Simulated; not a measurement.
# Si6Gd3Cu4, PBE: a self-consistent calculation at fixed positions

Program: an electronic-structure code (development build), plane waves with its own PAW datasets. The cell is a known structure type with other elements put in, then strained and with its atoms displaced. It was generated, and needn't be a real material.

## Input

Lengths are in Å, energies in eV and positions fractional. Keys for the starting density, mixing and convergence are left out.

```yaml
crystal:
  lattice:
    - [-0.002272, 3.96007, 0.003965]
    - [3.987696, -0.002272, 0.003204]
    - [1.980616, 1.963932, -15.061649]
  atoms:
    - { symbol: Si, position: [0.84208, 0.854659, 0.293647] }
    - { symbol: Si, position: [0.143894, 0.13253, 0.708091] }
    - { symbol: Gd, position: [0.013801, 0.008706, 0.999288] }
    - { symbol: Si, position: [0.748891, 0.246025, 0.502866] }
    - { symbol: Si, position: [0.248864, 0.740527, 0.502057] }
    - { symbol: Si, position: [0.463726, 0.450686, 0.083414] }
    - { symbol: Si, position: [0.542521, 0.540719, 0.920855] }
    - { symbol: Cu, position: [0.581281, 0.084694, 0.818933] }
    - { symbol: Cu, position: [0.095287, 0.601512, 0.823809] }
    - { symbol: Cu, position: [0.42596, 0.911553, 0.18207] }
    - { symbol: Cu, position: [0.896216, 0.41432, 0.176348] }
    - { symbol: Gd, position: [0.339033, 0.339533, 0.348568] }
    - { symbol: Gd, position: [0.673803, 0.674669, 0.651647] }
kpoints:
  mp_grid: { grid: [5, 5, 2], shift: [0.5, 0.0, 0.5] }
magnetization:
  spin_polarized: false
scf:
  occupations: { method: fermi_dirac }
  lower_state_search: "off"
hamiltonian:
  pseudopotentials: { kind: paw }
  xc: pbe
basis:
  ecutwfc: 420
```

## Result

- Free energy: -58295.9691 eV per cell, -4484.3053 eV per atom (its zero depends on the PAW datasets)
- Energy extrapolated to zero smearing: -58294.7481 eV per cell
- Valence electrons: 154
- k-points at the start of the run: 25
- Spin: not polarised

Electrons near each atom are the smooth valence density's integral over a sphere (radii in Å: Si 1.40, Gd 1.40, Cu 1.40). The spheres may overlap, only waves up to 11 Å⁻¹ are summed, and the values aren't ionic charges.

| Atom | Electrons |
|---|---|
| Si 1 | 3.28 |
| Si 2 | 3.28 |
| Gd 3 | 15.81 |
| Si 4 | 3.07 |
| Si 5 | 3.06 |
| Si 6 | 3.50 |
| Si 7 | 3.49 |
| Cu 8 | 18.53 |
| Cu 9 | 18.56 |
| Cu 10 | 18.56 |
| Cu 11 | 18.59 |
| Gd 12 | 15.91 |
| Gd 13 | 15.92 |

Long-wave Fourier components of the smooth valence density, as its integral over the cell times exp(-iG·r), in electrons:

| h k l | d, Å | Re | Im |
|---|---|---|---|
| 0 0 1 | 15.065 | 26.6 | 0.07 |
| 0 0 2 | 7.533 | -35.4 | 0.09 |
| 0 0 3 | 5.022 | -25.5 | 0.67 |
| 0 1 0 | 3.954 | -0.39 | 1.54 |
| 0 1 1 | 3.952 | -0.76 | 1.50 |
| 1 0 0 | 3.927 | -3.78 | 0.94 |
| 1 0 1 | 3.925 | 3.69 | 1.02 |
| 0 0 4 | 3.766 | -17.2 | 0.18 |
| 0 1 -1 | 3.708 | 31.5 | -2.33 |
| 0 1 2 | 3.704 | 27.0 | -1.92 |
| 1 0 -1 | 3.687 | 27.5 | -2.44 |
| 1 0 2 | 3.682 | 37.0 | -2.19 |
| 0 1 -2 | 3.328 | -5.11 | -2.06 |
| 0 1 3 | 3.323 | -7.48 | -1.20 |

This state isn't known to be the ground state.
